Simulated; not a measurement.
# Pd2C2, PBE: a self-consistent calculation at fixed positions

Program: an electronic-structure code (development build), plane waves with its own PAW datasets. The cell is a known structure type with other elements put in, at an estimated volume. It was generated, and needn't be a real material.

## Input

Lengths are in Å, energies in eV and positions fractional. Keys for the starting density, mixing and convergence are left out.

```yaml
crystal:
  lattice:
    - [3.17818597, 0.0, 0.0]
    - [1.58909299, -4.01809646, 0.0]
    - [0.0, 0.0, -3.22273503]
  atoms:
    - { symbol: Pd, position: [0.146, 0.708, 0.75], spin: 1, spin_axis: [1.0, 0.0, 0.0] }
    - { symbol: Pd, position: [0.854, 0.292, 0.25], spin: 1, spin_axis: [1.0, 0.0, 0.0] }
    - { symbol: C, position: [0.44, 0.12, 0.75] }
    - { symbol: C, position: [0.56, 0.88, 0.25] }
kpoints:
  mp_grid: { grid: [6, 5, 6], shift: [0.0, 0.0, 0.5] }
magnetization:
  noncollinear: true
  spin_orbit: false
  spin_spiral: { q: [0.0, 0.0, 0.0] }
scf:
  occupations: { method: fermi_dirac }
hamiltonian:
  pseudopotentials: { kind: paw }
  xc: pbe
basis:
  ecutwfc: 420
```

## Result

- Free energy: -14441.2725 eV per cell, -3610.3181 eV per atom (its zero depends on the PAW datasets)
- Energy extrapolated to zero smearing: -14441.2447 eV per cell
- Valence electrons: 44
- k-points at the start of the run: 48
- Spin: spinor wavefunctions, with every site's spin moment under 0.01 μB

Electrons near each atom are the smooth valence density's integral over a sphere (radii in Å: Pd 1.40, C 1.06). The spheres may overlap, only waves up to 11 Å⁻¹ are summed, and the values aren't ionic charges.

| Atom | Electrons |
|---|---|
| Pd 1 | 17.52 |
| Pd 2 | 17.52 |
| C 3 | 3.61 |
| C 4 | 3.61 |

Long-wave Fourier components of the smooth valence density, as its integral over the cell times exp(-iG·r), in electrons:

| h k l | d, Å | Re | Im |
|---|---|---|---|
| 0 1 0 | 4.018 | -3.12 | 0.00 |
| 1 0 0 | 2.955 | 9.90 | 0.00 |
| 1 1 0 | 2.955 | 9.90 | 0.00 |
| 0 1 1 | 2.514 | -16.7 | 0.00 |
| 0 1 -1 | 2.514 | 16.7 | 0.00 |
| 1 0 1 | 2.178 | 14.3 | 0.00 |
| 1 0 -1 | 2.178 | -14.3 | 0.00 |
| 1 1 1 | 2.178 | -14.3 | 0.00 |
| 1 1 -1 | 2.178 | 14.3 | 0.00 |
| 1 2 0 | 2.048 | -15.2 | 0.00 |
| 1 -1 0 | 2.048 | -15.2 | 0.00 |
| 0 2 0 | 2.009 | -12.8 | 0.00 |
| 1 2 1 | 1.729 | -5.73 | 0.00 |
| 1 2 -1 | 1.729 | 5.73 | 0.00 |

This state isn't known to be the ground state.
